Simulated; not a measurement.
# C2Li2, r2SCAN0: a self-consistent calculation at fixed positions

Program: an electronic-structure code (development build), plane waves with its own PAW datasets. The cell matches entry 1521871 of the Crystallography Open Database, at 1.022 times its volume per atom.

## Input

Lengths are in Å, energies in eV and positions fractional. Keys for the starting density, mixing and convergence are left out.

```yaml
crystal:
  lattice:
    - [-1.839456, 2.433401, 2.737223]
    - [3.678912, 0.0, 0.0]
    - [1.839456, 2.433401, -2.737223]
  atoms:
    - { symbol: C, position: [0.1269, 0.0, 0.1269] }
    - { symbol: C, position: [0.8731, 0.0, 0.8731] }
    - { symbol: Li, position: [0.736, 0.236, 0.264] }
    - { symbol: Li, position: [0.264, 0.764, 0.736] }
kpoints:
  mp_grid: { grid: [3, 4, 3], shift: [0, 0, 0] }
magnetization:
  spin_polarized: false
scf:
  occupations: { method: fermi_dirac, width: 0.0438 }
hamiltonian:
  pseudopotentials: { kind: paw }
  xc: r2scan0
basis:
  ecutwfc: 500
```

## Result

The hybrid ran on the mesh above. Its free energy and density were then corrected to a 5×6×5 mesh, by adding the change that an r2SCAN run showed between the two meshes.

- Free energy: -913.5368 eV per cell, -228.3842 eV per atom (its zero depends on the PAW datasets)
- Valence electrons: 14
- k-points at the start of the run: 14
- Spin: not polarised

Electrons near each atom are the smooth valence density's integral over a sphere (radii in Å: C 1.06, Li 1.40). The spheres may overlap, only waves up to 11 Å⁻¹ are summed, and the values aren't ionic charges.

| Atom | Electrons |
|---|---|
| C 1 | 4.29 |
| C 2 | 4.29 |
| Li 3 | 2.87 |
| Li 4 | 2.87 |

Long-wave Fourier components of the smooth valence density, as its integral over the cell times exp(-iG·r), in electrons:

| h k l | d, Å | Re | Im |
|---|---|---|---|
| 1 0 0 | 3.637 | 3.54 | 0.00 |
| 0 0 1 | 3.637 | 3.54 | 0.00 |
| 0 1 0 | 3.054 | 5.30 | 0.00 |
| 1 -1 -1 | 3.054 | 5.30 | 0.00 |
| 1 -1 0 | 2.935 | -0.50 | 0.00 |
| 0 1 1 | 2.935 | -0.50 | 0.00 |
| 1 0 -1 | 2.737 | 0.88 | 0.00 |
| 1 0 1 | 2.433 | 3.25 | 0.00 |
| 1 1 0 | 2.002 | 4.61 | 0.00 |
| 2 -1 -1 | 2.002 | 4.62 | 0.00 |
| 0 1 -1 | 2.002 | 4.61 | 0.00 |
| 1 -1 -2 | 2.002 | 4.62 | 0.00 |
| 0 1 2 | 1.903 | 0.25 | 0.00 |
| 1 1 1 | 1.903 | 0.25 | 0.00 |

This state isn't known to be the ground state.
